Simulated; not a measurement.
# Hg4Li2Cl10, PBE: a self-consistent calculation at fixed positions

Program: an electronic-structure code (development build), plane waves with its own PAW datasets. The cell is a known structure type with other elements put in, at an estimated volume, with no exact symmetry. It was generated, and needn't be a real material.

## Input

Lengths are in Å, energies in eV and positions fractional. Keys for the starting density, mixing and convergence are left out.

```yaml
crystal:
  lattice:
    - [7.38520782, 0.06383264, -0.026648]
    - [0.08730087, 6.65943132, -0.13560927]
    - [-0.1150312, -0.19689275, 8.1515553]
  atoms:
    - { symbol: Hg, position: [0.509981, 0.992013, 0.188915] }
    - { symbol: Hg, position: [0.02566, 0.480934, 0.46738] }
    - { symbol: Hg, position: [0.567247, 0.036283, 0.712254] }
    - { symbol: Hg, position: [0.910754, 0.536334, 0.921099] }
    - { symbol: Li, position: [0.343985, 0.562809, 0.900126] }
    - { symbol: Li, position: [0.098467, 0.036139, 0.816507] }
    - { symbol: Cl, position: [0.513874, 0.505547, 0.43943] }
    - { symbol: Cl, position: [0.008216, 0.974377, 0.158397] }
    - { symbol: Cl, position: [0.145012, 0.725106, 0.714395] }
    - { symbol: Cl, position: [0.875544, 0.243309, 0.692179] }
    - { symbol: Cl, position: [0.694557, 0.7681, 0.444403] }
    - { symbol: Cl, position: [0.325944, 0.200038, 0.441192] }
    - { symbol: Cl, position: [0.186521, 0.679271, 0.153011] }
    - { symbol: Cl, position: [0.816742, 0.250317, 0.184879] }
    - { symbol: Cl, position: [0.331156, 0.236284, 0.928415] }
    - { symbol: Cl, position: [0.615914, 0.759627, 0.943913] }
kpoints:
  mp_grid: { grid: [3, 3, 3], shift: [0.5, 0.5, 0.5] }
magnetization:
  spin_polarized: false
scf:
  occupations: { method: gaussian, width: 0.1105 }
hamiltonian:
  pseudopotentials: { kind: paw }
  xc: pbe
basis:
  ecutwfc: 420
```

## Result

- Free energy: -66465.3564 eV per cell, -4154.0848 eV per atom (its zero depends on the PAW datasets)
- Energy extrapolated to zero smearing: -66465.3302 eV per cell
- Valence electrons: 156
- k-points at the start of the run: 14
- Spin: not polarised

Electrons near each atom are the smooth valence density's integral over a sphere (radii in Å: Hg 1.40, Li 1.40, Cl 1.28). The spheres may overlap, only waves up to 11 Å⁻¹ are summed, and the values aren't ionic charges.

| Atom | Electrons |
|---|---|
| Hg 1 | 18.43 |
| Hg 2 | 18.45 |
| Hg 3 | 18.45 |
| Hg 4 | 18.47 |
| Li 5 | 2.93 |
| Li 6 | 2.86 |
| Cl 7 | 6.09 |
| Cl 8 | 6.11 |
| Cl 9 | 6.25 |
| Cl 10 | 6.20 |
| Cl 11 | 6.12 |
| Cl 12 | 6.09 |
| Cl 13 | 6.14 |
| Cl 14 | 6.11 |
| Cl 15 | 6.23 |
| Cl 16 | 6.21 |

Long-wave Fourier components of the smooth valence density, as its integral over the cell times exp(-iG·r), in electrons:

| h k l | d, Å | Re | Im |
|---|---|---|---|
| 0 0 1 | 8.145 | 3.81 | 3.81 |
| 1 0 0 | 7.383 | -0.15 | 10.3 |
| 0 1 0 | 6.653 | 0.25 | -0.12 |
| 1 0 -1 | 5.517 | 5.53 | -0.61 |
| 1 0 1 | 5.425 | -7.16 | 8.65 |
| 0 1 -1 | 5.268 | 6.62 | 13.6 |
| 0 1 1 | 5.045 | 11.1 | 3.79 |
| 1 1 0 | 4.995 | -51.0 | 5.18 |
| 1 -1 0 | 4.891 | -49.1 | 1.42 |
| 1 1 -1 | 4.346 | 7.25 | -0.60 |
| 1 -1 1 | 4.234 | 2.54 | -15.9 |
| 1 1 1 | 4.176 | -1.72 | -10.1 |
| 1 -1 -1 | 4.154 | -4.73 | -4.82 |
| 0 0 2 | 4.073 | -0.47 | 3.74 |

This state isn't known to be the ground state.
